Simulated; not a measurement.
# F6MoCs, PBE: a self-consistent calculation at fixed positions

Program: an electronic-structure code (development build), plane waves with its own PAW datasets. The cell is a known structure type with other elements put in, then strained and with its atoms displaced. It was generated, and needn't be a real material.

## Input

Lengths are in Å, energies in eV and positions fractional. Keys for the starting density, mixing and convergence are left out.

```yaml
crystal:
  lattice:
    - [3.827428, 2.262653, 2.655848]
    - [-3.839418, 2.254333, 2.680152]
    - [-0.013201, -4.449756, 2.611838]
  atoms:
    - { symbol: F, position: [0.16406, 0.913599, 0.269189] }
    - { symbol: F, position: [0.325917, 0.183442, 0.945857] }
    - { symbol: F, position: [0.937496, 0.257074, 0.200971] }
    - { symbol: F, position: [0.8441, 0.064799, 0.696753] }
    - { symbol: F, position: [0.719717, 0.778291, 0.082508] }
    - { symbol: F, position: [0.075838, 0.728502, 0.837739] }
    - { symbol: Mo, position: [0.011063, 0.000808, 0.994658] }
    - { symbol: Cs, position: [0.518132, 0.508139, 0.475576] }
kpoints:
  mp_grid: { grid: [4, 4, 4], shift: [0.0, 0.0, 0.0] }
magnetization:
  spin_polarized: false
scf:
  occupations: { method: fermi_dirac }
  lower_state_search: "off"
hamiltonian:
  pseudopotentials: { kind: paw }
  xc: pbe
basis:
  ecutwfc: 420
```

## Result

- Free energy: -15478.0776 eV per cell, -1934.7597 eV per atom (its zero depends on the PAW datasets)
- Energy extrapolated to zero smearing: -15477.9667 eV per cell
- Valence electrons: 65
- k-points at the start of the run: 36
- Spin: not polarised

Electrons near each atom are the smooth valence density's integral over a sphere (radii in Å: F 0.96, Mo 1.40, Cs 1.40). The spheres may overlap, only waves up to 11 Å⁻¹ are summed, and the values aren't ionic charges.

| Atom | Electrons |
|---|---|
| F 1 | 6.94 |
| F 2 | 6.76 |
| F 3 | 6.88 |
| F 4 | 6.84 |
| F 5 | 6.74 |
| F 6 | 6.97 |
| Mo 7 | 16.19 |
| Cs 8 | 6.70 |

Long-wave Fourier components of the smooth valence density, as its integral over the cell times exp(-iG·r), in electrons:

| h k l | d, Å | Re | Im |
|---|---|---|---|
| 0 1 0 | 5.135 | 19.0 | 1.44 |
| 1 0 0 | 5.113 | 19.2 | -0.07 |
| 0 0 1 | 5.084 | 19.2 | -2.59 |
| 1 0 -1 | 3.866 | 13.4 | -2.76 |
| 0 1 -1 | 3.859 | 14.5 | 0.48 |
| 1 -1 0 | 3.833 | 18.2 | -2.96 |
| 1 1 0 | 3.444 | 14.5 | -0.57 |
| 0 1 1 | 3.408 | 11.9 | 2.22 |
| 1 0 1 | 3.390 | 11.0 | -2.73 |
| 1 1 -1 | 3.109 | 8.94 | 0.63 |
| 1 -1 -1 | 3.069 | 9.28 | -3.52 |
| 1 -1 1 | 3.052 | 10.0 | -5.72 |
| 1 1 1 | 2.649 | -19.1 | 0.62 |
| 0 2 0 | 2.568 | -3.59 | -2.32 |

This state isn't known to be the ground state.
